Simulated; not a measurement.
# F6TiNa2, r2SCAN: a self-consistent calculation at fixed positions

Program: an electronic-structure code (development build), plane waves with its own PAW datasets. The cell is a known structure type with other elements put in, at an estimated volume. It was generated, and needn't be a real material.

## Input

Lengths are in Å, energies in eV and positions fractional. Keys for the starting density, mixing and convergence are left out.

```yaml
crystal:
  lattice:
    - [5.377039, 0.0, 0.0]
    - [-2.688519, 4.656657, 0.0]
    - [0.0, 0.0, 4.380664]
  atoms:
    - { symbol: F, position: [0.156, 0.844, 0.244] }
    - { symbol: F, position: [0.156, 0.312, 0.244] }
    - { symbol: F, position: [0.688, 0.844, 0.244] }
    - { symbol: F, position: [0.844, 0.156, 0.756] }
    - { symbol: F, position: [0.312, 0.156, 0.756] }
    - { symbol: F, position: [0.844, 0.688, 0.756] }
    - { symbol: Ti, position: [0.0, 0.0, 0.0] }
    - { symbol: Na, position: [0.3333, 0.6667, 0.7] }
    - { symbol: Na, position: [0.6667, 0.3333, 0.3] }
kpoints:
  mp_grid: { grid: [4, 4, 4], shift: [0.0, 0.0, 0.5] }
magnetization:
  spin_polarized: false
scf:
  occupations: { method: gaussian, width: 0.0271 }
  lower_state_search: "off"
hamiltonian:
  pseudopotentials: { kind: paw }
  xc: r2scan
basis:
  ecutwfc: 500
```

## Result

- Free energy: -10352.7398 eV per cell, -1150.3044 eV per atom (its zero depends on the PAW datasets)
- Energy extrapolated to zero smearing: -10352.7398 eV per cell
- Valence electrons: 72
- k-points at the start of the run: 20
- Spin: not polarised

Electrons near each atom are the smooth valence density's integral over a sphere (radii in Å: F 0.96, Ti 1.40, Na 1.40). The spheres may overlap, only waves up to 11 Å⁻¹ are summed, and the values aren't ionic charges.

| Atom | Electrons |
|---|---|
| F 1 | 6.79 |
| F 2 | 6.79 |
| F 3 | 6.79 |
| F 4 | 6.79 |
| F 5 | 6.79 |
| F 6 | 6.79 |
| Ti 7 | 13.45 |
| Na 8 | 8.13 |
| Na 9 | 8.13 |

Long-wave Fourier components of the smooth valence density, as its integral over the cell times exp(-iG·r), in electrons:

| h k l | d, Å | Re | Im |
|---|---|---|---|
| 0 1 0 | 4.657 | 11.0 | 0.00 |
| 1 0 0 | 4.657 | 11.0 | 0.00 |
| 1 -1 0 | 4.657 | 11.0 | 0.00 |
| 0 0 1 | 4.381 | 5.65 | 0.00 |
| 0 1 1 | 3.191 | 7.01 | 0.00 |
| 0 1 -1 | 3.191 | 12.6 | 0.00 |
| 1 0 1 | 3.191 | 12.6 | 0.00 |
| 1 0 -1 | 3.191 | 7.01 | 0.00 |
| 1 -1 1 | 3.191 | 7.01 | 0.00 |
| 1 -1 -1 | 3.191 | 12.6 | 0.00 |
| 1 1 0 | 2.688 | 9.25 | 0.00 |
| 1 -2 0 | 2.688 | 9.25 | 0.00 |
| 2 -1 0 | 2.688 | 9.25 | 0.00 |
| 0 2 0 | 2.328 | -13.9 | 0.00 |

This state isn't known to be the ground state.
